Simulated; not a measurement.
# S2P2Er2, PBE +U: a self-consistent calculation at fixed positions

Program: an electronic-structure code (development build), plane waves with its own PAW datasets. The cell is a known structure type with other elements put in, at an estimated volume. It was generated, and needn't be a real material.

## Input

Lengths are in Å, energies in eV and positions fractional. Keys for the starting density, mixing and convergence are left out.

```yaml
crystal:
  lattice:
    - [3.93774558, 0.0, 0.0]
    - [0.0, 3.93774558, 0.0]
    - [0.0, 0.0, 7.06752099]
  atoms:
    - { symbol: S, position: [0.25, 0.25, 0.6461], spin: 0.0 }
    - { symbol: S, position: [0.75, 0.75, 0.3539], spin: 0.0 }
    - { symbol: P, position: [0.75, 0.25, 0.0], spin: 0.0 }
    - { symbol: P, position: [0.25, 0.75, 0.0], spin: 0.0 }
    - { symbol: Er, position: [0.25, 0.25, 0.22887], spin: 3.0 }
    - { symbol: Er, position: [0.75, 0.75, 0.77113], spin: 3.0 }
kpoints:
  mp_grid: { grid: [5, 5, 3], shift: [0.5, 0.5, 0.0] }
magnetization:
  spin_polarized: true
scf:
  occupations: { method: cold, width: 0.2252 }
hamiltonian:
  pseudopotentials: { kind: paw }
  xc: pbe
  hubbard:
    projectors: all-electron-ortho-atomic
    sites: [{ species: Er, l: f, u_eff: 3.8 }]
basis:
  ecutwfc: 420
```

## Result

- Free energy: -27493.3399 eV per cell, -4582.2233 eV per atom (its zero depends on the PAW datasets)
- Energy extrapolated to zero smearing: -27493.3484 eV per cell
- Valence electrons: 66
- k-points at the start of the run: 38 (the crystal's symmetry wasn't imposed)
- Spin: collinear
- Total spin moment of the cell: about 5.9 μB

Electrons near each atom are the smooth valence density's integral over a sphere (radii in Å: S 1.32, P 1.39, Er 1.40). The spheres may overlap, only waves up to 11 Å⁻¹ are summed, and the values aren't ionic charges. The spin moments are the program's own, from other spheres that don't overlap.

| Atom | Electrons | Spin moment, μB |
|---|---|---|
| S 1 | 5.25 | 0.00 |
| S 2 | 5.25 | 0.00 |
| P 3 | 4.79 | -0.01 |
| P 4 | 4.79 | -0.01 |
| Er 5 | 20.15 | 2.94 |
| Er 6 | 20.15 | 2.94 |

Long-wave Fourier components of the smooth valence density, as its integral over the cell times exp(-iG·r), in electrons:

| h k l | d, Å | Re | Im |
|---|---|---|---|
| 0 0 1 | 7.067 | 7.31 | 0.00 |
| 0 0 2 | 3.534 | -27.6 | 0.00 |
| 0 1 1 | 3.440 | -25.8 | 0.00 |
| 0 1 -1 | 3.440 | 25.8 | 0.00 |
| 1 0 1 | 3.440 | -25.8 | 0.00 |
| 1 0 -1 | 3.440 | 25.8 | 0.00 |
| 1 1 0 | 2.784 | -28.8 | 0.00 |
| 1 -1 0 | 2.784 | 28.8 | 0.00 |
| 0 1 2 | 2.630 | -10.9 | 0.00 |
| 0 1 -2 | 2.630 | 10.9 | 0.00 |
| 1 0 2 | 2.630 | -10.9 | 0.00 |
| 1 0 -2 | 2.630 | 10.9 | 0.00 |
| 1 1 1 | 2.591 | 1.37 | 0.00 |
| 1 1 -1 | 2.591 | 1.37 | 0.00 |

This state isn't known to be the ground state. An open f shell has many self-consistent states, and a run often ends in a higher one.
